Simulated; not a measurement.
# MgC, a composed functional: a self-consistent calculation at fixed positions

Program: an electronic-structure code (development build), plane waves with its own PAW datasets. The cell is a known structure type with other elements put in, at an estimated volume. It was generated, and needn't be a real material.

## Input

Lengths are in Å, energies in eV and positions fractional. Keys for the starting density, mixing and convergence are left out.

```yaml
crystal:
  lattice:
    - [0.0, 2.214637, 2.214637]
    - [2.214637, 0.0, 2.214637]
    - [2.214637, 2.214637, 0.0]
  atoms:
    - { symbol: Mg, position: [0.0, 0.0, 0.0] }
    - { symbol: C, position: [0.25, 0.25, 0.25] }
kpoints:
  mp_grid: { grid: [4, 4, 4], shift: [0, 0, 0] }
magnetization:
  spin_polarized: false
scf:
  occupations: { method: fermi_dirac }
hamiltonian:
  pseudopotentials: { kind: paw }
  xc: { exchange: pbe, correlation: pbe, exx: { coeff: 0.244 } }
basis:
  ecutwfc: 420
```

## Result

The hybrid ran on the mesh above. Its free energy and density were then corrected to a 7×7×7 mesh, by adding the change that a PBE run showed between the two meshes.

- Free energy: -2169.6126 eV per cell, -1084.8063 eV per atom (its zero depends on the PAW datasets)
- Valence electrons: 14
- k-points at the start of the run: 8
- Spin: not polarised

Electrons near each atom are the smooth valence density's integral over a sphere (radii in Å: Mg 1.40, C 1.06). The spheres may overlap, only waves up to 11 Å⁻¹ are summed, and the values aren't ionic charges.

| Atom | Electrons |
|---|---|
| Mg 1 | 10.45 |
| C 2 | 3.71 |

Long-wave Fourier components of the smooth valence density, as its integral over the cell times exp(-iG·r), in electrons:

| h k l | d, Å | Re | Im |
|---|---|---|---|
| 0 0 1 | 2.557 | 6.59 | -1.96 |
| 0 1 0 | 2.557 | 6.59 | -1.96 |
| 1 0 0 | 2.557 | 6.59 | -1.96 |
| 1 1 1 | 2.557 | 6.59 | 1.96 |
| 0 1 1 | 2.215 | 4.66 | 0.00 |
| 1 0 1 | 2.215 | 4.66 | 0.00 |
| 1 1 0 | 2.215 | 4.66 | 0.00 |
| 0 1 -1 | 1.566 | 5.30 | 0.00 |
| 1 0 -1 | 1.566 | 5.30 | 0.00 |
| 1 1 2 | 1.566 | 5.30 | 0.00 |
| 1 2 1 | 1.566 | 5.30 | 0.00 |
| 1 -1 0 | 1.566 | 5.30 | 0.00 |
| 2 1 1 | 1.566 | 5.30 | 0.00 |
| 1 1 -1 | 1.335 | 4.00 | -0.23 |

A later search on this cell and these settings reached a state 14 meV per atom lower, so the state above isn't the ground state.
